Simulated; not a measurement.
# RuBi, BLYP: a self-consistent calculation at fixed positions

Program: an electronic-structure code (development build), plane waves with its own PAW datasets. The cell is a known structure type with other elements put in, then strained and with its atoms displaced. It was generated, and needn't be a real material.

## Input

Lengths are in Å, energies in eV and positions fractional. Keys for the starting density, mixing and convergence are left out.

```yaml
crystal:
  lattice:
    - [3.561144, -0.000459, -0.000184]
    - [-0.000459, 3.561065, 5.8e-05]
    - [-0.000184, 5.8e-05, 3.56054]
  atoms:
    - { symbol: Ru, position: [0.433535, 0.453679, 0.544575] }
    - { symbol: Bi, position: [0.879382, 0.938666, 0.050741] }
kpoints:
  mp_grid: { grid: [5, 5, 5], shift: [0.5, 0.5, 0.5] }
magnetization:
  spin_polarized: false
scf:
  occupations: { method: gaussian, width: 0.0213 }
  lower_state_search: "off"
hamiltonian:
  pseudopotentials: { kind: paw }
  xc: blyp
basis:
  ecutwfc: 420
```

## Result

- Free energy: -18316.3553 eV per cell, -9158.1777 eV per atom (its zero depends on the PAW datasets)
- Energy extrapolated to zero smearing: -18316.3543 eV per cell
- Valence electrons: 31
- k-points at the start of the run: 63
- Spin: not polarised

Electrons near each atom are the smooth valence density's integral over a sphere (radii in Å: Ru 1.40, Bi 1.40). The spheres may overlap, only waves up to 11 Å⁻¹ are summed, and the values aren't ionic charges.

| Atom | Electrons |
|---|---|
| Ru 1 | 14.84 |
| Bi 2 | 12.83 |

Long-wave Fourier components of the smooth valence density, as its integral over the cell times exp(-iG·r), in electrons:

| h k l | d, Å | Re | Im |
|---|---|---|---|
| 1 0 0 | 3.561 | -3.41 | 1.90 |
| 0 1 0 | 3.561 | -2.04 | 0.31 |
| 0 0 1 | 3.561 | -1.86 | 0.16 |
| 1 -1 0 | 2.518 | 13.9 | 3.31 |
| 1 0 -1 | 2.518 | 9.20 | 10.7 |
| 0 1 1 | 2.518 | 14.4 | 0.51 |
| 0 1 -1 | 2.518 | 11.6 | 8.45 |
| 1 0 1 | 2.518 | 13.7 | 3.78 |
| 1 1 0 | 2.518 | 8.77 | 11.0 |
| 1 -1 -1 | 2.056 | -2.02 | 0.54 |
| 1 -1 1 | 2.056 | -1.40 | 1.17 |
| 1 1 -1 | 2.056 | -2.82 | -0.48 |
| 1 1 1 | 2.056 | -2.38 | 0.86 |
| 2 0 0 | 1.781 | 3.32 | 6.87 |

This state isn't known to be the ground state.
